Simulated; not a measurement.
# H8Na4Mn4, LDA +U: a self-consistent calculation at fixed positions

Program: an electronic-structure code (development build), plane waves with its own PAW datasets. The cell is a known structure type with other elements put in, at an estimated volume. It was generated, and needn't be a real material.

## Input

Lengths are in Å, energies in eV and positions fractional. Keys for the starting density, mixing and convergence are left out.

```yaml
crystal:
  lattice:
    - [4.73540626, 0.0, 6.26423752]
    - [0.0, 2.83131572, 0.0]
    - [4.73540626, 0.0, -6.26423752]
  atoms:
    - { symbol: H, position: [0.0625, 0.75, 0.1875] }
    - { symbol: H, position: [0.5625, 0.75, 0.6875] }
    - { symbol: H, position: [0.4375, 0.25, 0.3125] }
    - { symbol: H, position: [0.9375, 0.25, 0.8125] }
    - { symbol: Na, position: [0.1875, 0.25, 0.0625] }
    - { symbol: Na, position: [0.6875, 0.25, 0.5625] }
    - { symbol: Na, position: [0.3125, 0.75, 0.4375] }
    - { symbol: Na, position: [0.8125, 0.75, 0.9375] }
    - { symbol: Mn, position: [0.4375, 0.25, 0.8125], spin: 4.5 }
    - { symbol: Mn, position: [0.9375, 0.25, 0.3125], spin: 4.5 }
    - { symbol: Mn, position: [0.0625, 0.75, 0.6875], spin: 4.5 }
    - { symbol: Mn, position: [0.5625, 0.75, 0.1875], spin: 4.5 }
    - { symbol: H, position: [0.3125, 0.75, 0.9375] }
    - { symbol: H, position: [0.8125, 0.75, 0.4375] }
    - { symbol: H, position: [0.1875, 0.25, 0.5625] }
    - { symbol: H, position: [0.6875, 0.25, 0.0625] }
  symmetry: { detect: false, time_reversal: true }
kpoints:
  mp_grid: { grid: [3, 6, 3], shift: [0.0, 0.0, 0.0] }
magnetization:
  spin_polarized: true
scf:
  occupations: { method: fermi_dirac }
  lower_state_search: "off"
hamiltonian:
  pseudopotentials: { kind: paw }
  xc: lda
  hubbard:
    projectors: all-electron-ortho-atomic
    sites: [{ species: Mn, l: d, u_eff: 4.38 }]
basis:
  ecutwfc: 420
```

## Result

- Free energy: -21344.3577 eV per cell, -1334.0224 eV per atom (its zero depends on the PAW datasets)
- Energy extrapolated to zero smearing: -21344.3428 eV per cell
- Valence electrons: 104
- k-points at the start of the run: 28
- Spin: collinear
- Total spin moment of the cell: about 16.1 μB

Electrons near each atom are the smooth valence density's integral over a sphere (radii in Å: H 0.66, Na 1.40, Mn 1.40). The spheres may overlap, only waves up to 11 Å⁻¹ are summed, and the values aren't ionic charges. The spin moments are the program's own, from other spheres that don't overlap.

| Atom | Electrons | Spin moment, μB |
|---|---|---|
| H 1 | 0.63 | 0.01 |
| H 2 | 0.63 | 0.01 |
| H 3 | 0.63 | 0.01 |
| H 4 | 0.63 | 0.01 |
| Na 5 | 8.54 | 0.00 |
| Na 6 | 8.54 | 0.00 |
| Na 7 | 8.54 | 0.00 |
| Na 8 | 8.54 | 0.00 |
| Mn 9 | 14.09 | 3.39 |
| Mn 10 | 14.09 | 3.39 |
| Mn 11 | 14.09 | 3.39 |
| Mn 12 | 14.09 | 3.39 |
| H 13 | 0.61 | 0.01 |
| H 14 | 0.61 | 0.01 |
| H 15 | 0.61 | 0.01 |
| H 16 | 0.61 | 0.01 |

Long-wave Fourier components of the smooth valence density, as its integral over the cell times exp(-iG·r), in electrons:

| h k l | d, Å | Re | Im |
|---|---|---|---|
| 1 0 -1 | 6.264 | -15.4 | 0.00 |
| 0 0 2 | 3.777 | -12.8 | 0.00 |
| 2 0 0 | 3.777 | 12.8 | 0.00 |
| 2 0 -2 | 3.132 | -0.05 | 0.00 |
| 1 0 -3 | 2.612 | 58.0 | 0.00 |
| 3 0 -1 | 2.612 | -58.0 | 0.00 |
| 1 1 -1 | 2.580 | 8.71 | 0.00 |
| 1 -1 -1 | 2.580 | -8.71 | 0.00 |
| 1 1 1 | 2.430 | -55.4 | 0.00 |
| 1 -1 1 | 2.430 | 55.4 | 0.00 |
| 2 0 2 | 2.368 | -64.0 | 0.00 |
| 0 1 2 | 2.266 | 7.64 | 0.15 |
| 0 1 -2 | 2.266 | -7.64 | -0.15 |
| 2 1 0 | 2.266 | 7.64 | -0.15 |

This state isn't known to be the ground state.
